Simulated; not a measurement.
# Cs2CuPt6, PBE: a self-consistent calculation at fixed positions

Program: an electronic-structure code (development build), plane waves with its own PAW datasets. The cell is disordered. It was generated, and needn't be a real material.

## Input

Lengths are in Å, energies in eV and positions fractional. Keys for the starting density, mixing and convergence are left out.

```yaml
crystal:
  lattice:
    - [6.107978, 0.148425, 0.084361]
    - [0.358892, 6.597445, -0.777326]
    - [1.127726, -0.81063, 5.477987]
  atoms:
    - { symbol: Cs, position: [0.952476, 0.552704, 0.563006] }
    - { symbol: Cs, position: [0.147272, 0.138974, 0.939141] }
    - { symbol: Cu, position: [0.65291, 0.242052, 0.776846] }
    - { symbol: Pt, position: [0.625952, 0.935683, 0.964798] }
    - { symbol: Pt, position: [0.226417, 0.912355, 0.35871] }
    - { symbol: Pt, position: [0.600238, 0.553069, 0.159429] }
    - { symbol: Pt, position: [0.590329, 0.896274, 0.509158] }
    - { symbol: Pt, position: [0.929047, 0.77277, 0.132445] }
    - { symbol: Pt, position: [0.449652, 0.491271, 0.599404] }
kpoints:
  mp_grid: { grid: [3, 3, 4], shift: [0.0, 0.5, 0.5] }
magnetization:
  spin_polarized: false
scf:
  occupations: { method: fermi_dirac }
  lower_state_search: "off"
hamiltonian:
  pseudopotentials: { kind: paw }
  xc: pbe
basis:
  ecutwfc: 420
```

## Result

- Free energy: -93099.0073 eV per cell, -10344.3341 eV per atom (its zero depends on the PAW datasets)
- Energy extrapolated to zero smearing: -93098.8295 eV per cell
- Valence electrons: 145
- k-points at the start of the run: 18
- Spin: not polarised

Electrons near each atom are the smooth valence density's integral over a sphere (radii in Å: Cs 1.40, Cu 1.40, Pt 1.40). The spheres may overlap, only waves up to 11 Å⁻¹ are summed, and the values aren't ionic charges.

| Atom | Electrons |
|---|---|
| Cs 1 | 6.78 |
| Cs 2 | 6.75 |
| Cu 3 | 18.58 |
| Pt 4 | 16.93 |
| Pt 5 | 16.91 |
| Pt 6 | 16.92 |
| Pt 7 | 17.07 |
| Pt 8 | 17.08 |
| Pt 9 | 16.79 |

Long-wave Fourier components of the smooth valence density, as its integral over the cell times exp(-iG·r), in electrons:

| h k l | d, Å | Re | Im |
|---|---|---|---|
| 0 1 0 | 6.392 | 11.0 | 23.7 |
| 1 0 0 | 5.920 | -35.2 | 26.3 |
| 0 0 1 | 5.325 | -0.95 | -1.02 |
| 0 1 -1 | 4.766 | -28.9 | 0.78 |
| 1 1 0 | 4.668 | 5.61 | 5.53 |
| 1 0 1 | 4.525 | -0.93 | 1.78 |
| 1 -1 0 | 4.078 | 5.75 | -10.7 |
| 1 -1 1 | 3.931 | -7.04 | -23.0 |
| 0 1 1 | 3.640 | 38.5 | -6.23 |
| 1 0 -1 | 3.563 | 21.1 | 35.7 |
| 1 1 -1 | 3.526 | 11.7 | 3.94 |
| 1 1 1 | 3.494 | -25.7 | 12.6 |
| 0 2 0 | 3.196 | 12.7 | 20.0 |
| 0 2 -1 | 3.135 | -20.0 | -4.49 |

This state isn't known to be the ground state.
